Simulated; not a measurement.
# Y2As2O8, r2SCAN with spin-orbit coupling: a self-consistent calculation at fixed positions

Program: an electronic-structure code (development build), plane waves with its own PAW datasets. The cell matches entry 1010919 of the Crystallography Open Database, at 0.977 times its volume per atom.

## Input

Lengths are in Å, energies in eV and positions fractional. Keys for the starting density, mixing and convergence are left out.

```yaml
crystal:
  lattice:
    - [-3.418013, 3.418013, 3.109945]
    - [3.418013, -3.418013, 3.109945]
    - [3.418013, 3.418013, -3.109945]
  atoms:
    - { symbol: "Y", position: [0.0, 0.0, 0.0] }
    - { symbol: "Y", position: [0.75, 0.25, 0.5] }
    - { symbol: As, position: [0.5, 0.5, 0.0] }
    - { symbol: As, position: [0.25, 0.75, 0.5] }
    - { symbol: O, position: [0.477, 0.301, 0.176] }
    - { symbol: O, position: [0.051, 0.375, 0.324] }
    - { symbol: O, position: [0.125, 0.301, 0.824] }
    - { symbol: O, position: [0.051, 0.727, 0.676] }
    - { symbol: O, position: [0.273, 0.949, 0.324] }
    - { symbol: O, position: [0.699, 0.523, 0.824] }
    - { symbol: O, position: [0.625, 0.949, 0.676] }
    - { symbol: O, position: [0.699, 0.875, 0.176] }
kpoints:
  mp_grid: { grid: [4, 4, 4], shift: [0.5, 0.5, 0.5] }
magnetization:
  noncollinear: true
  spin_orbit: true
scf:
  occupations: { method: fermi_dirac }
hamiltonian:
  pseudopotentials: { kind: paw_fr }
  xc: r2scan
basis:
  ecutwfc: 500
```

## Result

- Free energy: -21990.3377 eV per cell, -1832.5281 eV per atom (its zero depends on the PAW datasets)
- Energy extrapolated to zero smearing: -21990.3377 eV per cell
- Valence electrons: 100
- k-points at the start of the run: 11
- Spin: spinor wavefunctions, with every site's spin moment under 0.01 μB

Electrons near each atom are the smooth valence density's integral over a sphere (radii in Å: Y 1.40, As 1.40, O 0.95). The spheres may overlap, only waves up to 11 Å⁻¹ are summed, and the values aren't ionic charges.

| Atom | Electrons |
|---|---|
| Y 1 | 9.25 |
| Y 2 | 9.25 |
| As 3 | 16.31 |
| As 4 | 16.31 |
| O 5 | 5.85 |
| O 6 | 5.85 |
| O 7 | 5.85 |
| O 8 | 5.85 |
| O 9 | 5.85 |
| O 10 | 5.85 |
| O 11 | 5.85 |
| O 12 | 5.85 |

Long-wave Fourier components of the smooth valence density, as its integral over the cell times exp(-iG·r), in electrons:

| h k l | d, Å | Re | Im |
|---|---|---|---|
| 0 1 0 | 4.601 | -3.67 | 3.67 |
| 1 0 -1 | 4.601 | -3.67 | 3.67 |
| 0 1 -1 | 4.601 | -3.67 | -3.67 |
| 1 0 0 | 4.601 | -3.67 | -3.67 |
| 1 -1 -1 | 3.418 | 40.9 | 0.00 |
| 1 -1 1 | 3.418 | 40.9 | 0.00 |
| 0 1 1 | 2.744 | -12.5 | -12.5 |
| 1 -2 0 | 2.744 | -12.5 | 12.5 |
| 1 -2 1 | 2.744 | -12.5 | -12.5 |
| 2 -1 0 | 2.744 | -12.5 | 12.5 |
| 2 -1 -1 | 2.744 | -12.5 | -12.5 |
| 0 1 -2 | 2.744 | -12.5 | 12.5 |
| 1 0 1 | 2.744 | -12.5 | 12.5 |
| 1 0 -2 | 2.744 | -12.5 | -12.5 |

This state isn't known to be the ground state.
